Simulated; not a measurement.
# Ni2C2O6, r2SCAN +U: a self-consistent calculation at fixed positions

Program: an electronic-structure code (development build), plane waves with its own PAW datasets. The cell is a slab in vacuum. It was generated, and needn't be a real material.

## Input

Lengths are in Å, energies in eV and positions fractional. Keys for the starting density, mixing and convergence are left out.

```yaml
crystal:
  lattice:
    - [4.72519, 0.0, 0.0]
    - [-0.048515, -7.408581, 0.0]
    - [0.0, 0.0, 18.56314729]
  atoms:
    - { symbol: Ni, position: [0.252878, 0.20738, 0.50003443], spin: 2.0 }
    - { symbol: Ni, position: [0.249548, 0.701162, 0.50045636], spin: 2.0 }
    - { symbol: C, position: [0.753717, 0.449516, 0.50045052] }
    - { symbol: C, position: [0.753155, 0.94756, 0.4997228] }
    - { symbol: O, position: [0.614275, 0.563963, 0.54145457] }
    - { symbol: O, position: [0.029199, 0.45419, 0.50212248] }
    - { symbol: O, position: [0.605178, 0.341571, 0.46031951] }
    - { symbol: O, position: [0.885675, 0.836347, 0.45789649] }
    - { symbol: O, position: [0.474929, 0.947542, 0.50167312] }
    - { symbol: O, position: [0.883564, 0.063032, 0.54210351] }
kpoints:
  mp_grid: { grid: [4, 3, 1], shift: [0.0, 0.0, 0.0] }
magnetization:
  spin_polarized: true
scf:
  occupations: { method: fermi_dirac }
hamiltonian:
  pseudopotentials: { kind: paw }
  xc: r2scan
  hubbard:
    projectors: all-electron-ortho-atomic
    sites: [{ species: Ni, l: d, u_eff: 5.47 }]
efield:
  axis: 3
  dipole_correction: true
basis:
  ecutwfc: 500
```

## Result

- Free energy: -15598.6077 eV per cell, -1559.8608 eV per atom (its zero depends on the PAW datasets)
- Energy extrapolated to zero smearing: -15598.6077 eV per cell
- Valence electrons: 80
- k-points at the start of the run: 7
- Spin: collinear
- Total spin moment of the cell: about 4.0 μB

Electrons near each atom are the smooth valence density's integral over a sphere (radii in Å: Ni 1.38, C 1.06, O 0.95). The spheres may overlap, only waves up to 11 Å⁻¹ are summed, and the values aren't ionic charges. The spin moments are the program's own, from other spheres that don't overlap.

| Atom | Electrons | Spin moment, μB |
|---|---|---|
| Ni 1 | 16.82 | 1.78 |
| Ni 2 | 16.85 | 1.78 |
| C 3 | 5.70 | 0.00 |
| C 4 | 5.68 | 0.00 |
| O 5 | 5.90 | 0.02 |
| O 6 | 5.96 | 0.03 |
| O 7 | 5.95 | 0.02 |
| O 8 | 5.93 | 0.02 |
| O 9 | 5.94 | 0.03 |
| O 10 | 5.90 | 0.02 |

Long-wave Fourier components of the smooth valence density, as the integral over the cell of the density times exp(-iG·r), in electrons:

| h k l | d, Å | Re | Im |
|---|---|---|---|
| 0 0 1 | 18.563 | -78.4 | 0.28 |
| 0 0 2 | 9.282 | 73.7 | -0.53 |
| 0 1 0 | 7.409 | -0.84 | 0.24 |
| 0 1 1 | 6.881 | 0.91 | -0.24 |
| 0 1 -1 | 6.881 | 0.78 | -0.19 |
| 0 0 3 | 6.188 | -66.7 | 0.72 |
| 0 1 2 | 5.790 | -0.98 | 0.19 |
| 0 1 -2 | 5.790 | -0.75 | 0.10 |
| 0 1 3 | 4.749 | 1.01 | -0.10 |
| 0 1 -3 | 4.749 | 0.77 | 0.02 |
| 1 0 0 | 4.725 | -0.41 | -12.7 |
| 0 0 4 | 4.641 | 58.3 | -0.85 |
| 1 0 1 | 4.579 | 0.38 | 13.2 |
| 1 0 -1 | 4.579 | 0.47 | 13.2 |

This state isn't known to be the ground state.
